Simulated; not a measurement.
# Fe2Al4Bi8, r2SCAN: a self-consistent calculation at fixed positions

Program: an electronic-structure code (development build), plane waves with its own PAW datasets. The cell is a known structure type with other elements put in, at an estimated volume. It was generated, and needn't be a real material.

## Input

Lengths are in Å, energies in eV and positions fractional. Keys for the starting density, mixing and convergence are left out.

```yaml
crystal:
  lattice:
    - [0.0, 5.468334, 5.468334]
    - [5.468334, 0.0, 5.468334]
    - [5.468334, 5.468334, 0.0]
  atoms:
    - { symbol: Fe, position: [0.125, 0.125, 0.125] }
    - { symbol: Fe, position: [0.875, 0.875, 0.875] }
    - { symbol: Al, position: [0.5, 0.5, 0.5] }
    - { symbol: Al, position: [0.0, 0.5, 0.5] }
    - { symbol: Al, position: [0.5, 0.5, 0.0] }
    - { symbol: Al, position: [0.5, 0.0, 0.5] }
    - { symbol: Bi, position: [0.2633, 0.2633, 0.2633] }
    - { symbol: Bi, position: [0.2899, 0.7367, 0.7367] }
    - { symbol: Bi, position: [0.2633, 0.2633, 0.7101] }
    - { symbol: Bi, position: [0.7367, 0.2899, 0.7367] }
    - { symbol: Bi, position: [0.7101, 0.2633, 0.2633] }
    - { symbol: Bi, position: [0.7367, 0.7367, 0.7367] }
    - { symbol: Bi, position: [0.2633, 0.7101, 0.2633] }
    - { symbol: Bi, position: [0.7367, 0.7367, 0.2899] }
kpoints:
  mp_grid: { grid: [3, 3, 3], shift: [0.0, 0.0, 0.0] }
magnetization:
  spin_polarized: false
scf:
  occupations: { method: methfessel_paxton, width: 0.0162 }
  lower_state_search: "off"
hamiltonian:
  pseudopotentials: { kind: paw }
  xc: r2scan
basis:
  ecutwfc: 500
```

## Result

- Free energy: -110407.9797 eV per cell, -7886.2843 eV per atom (its zero depends on the PAW datasets)
- Energy extrapolated to zero smearing: -110407.9796 eV per cell
- Valence electrons: 164
- k-points at the start of the run: 4
- Spin: not polarised

Electrons near each atom are the smooth valence density's integral over a sphere (radii in Å: Fe 1.40, Al 1.40, Bi 1.40). The spheres may overlap, only waves up to 11 Å⁻¹ are summed, and the values aren't ionic charges.

| Atom | Electrons |
|---|---|
| Fe 1 | 15.54 |
| Fe 2 | 15.54 |
| Al 3 | 2.67 |
| Al 4 | 2.67 |
| Al 5 | 2.67 |
| Al 6 | 2.67 |
| Bi 7 | 13.13 |
| Bi 8 | 13.13 |
| Bi 9 | 13.13 |
| Bi 10 | 13.13 |
| Bi 11 | 13.13 |
| Bi 12 | 13.13 |
| Bi 13 | 13.13 |
| Bi 14 | 13.13 |

Long-wave Fourier components of the smooth valence density, as its integral over the cell times exp(-iG·r), in electrons:

| h k l | d, Å | Re | Im |
|---|---|---|---|
| 0 0 1 | 6.314 | 3.97 | 0.00 |
| 0 1 0 | 6.314 | 3.97 | 0.00 |
| 1 0 0 | 6.314 | 3.97 | 0.00 |
| 1 1 1 | 6.314 | -3.97 | 0.00 |
| 0 1 -1 | 3.867 | 28.1 | 0.00 |
| 1 0 -1 | 3.867 | 28.1 | 0.00 |
| 1 1 2 | 3.867 | -28.1 | 0.00 |
| 1 2 1 | 3.867 | -28.1 | 0.00 |
| 1 -1 0 | 3.867 | 28.1 | 0.00 |
| 2 1 1 | 3.867 | -28.1 | 0.00 |
| 0 1 2 | 3.297 | -15.5 | 0.00 |
| 0 2 1 | 3.297 | -15.5 | 0.00 |
| 1 0 2 | 3.297 | -15.5 | 0.00 |
| 1 1 -1 | 3.297 | 15.5 | 0.00 |

This state isn't known to be the ground state.
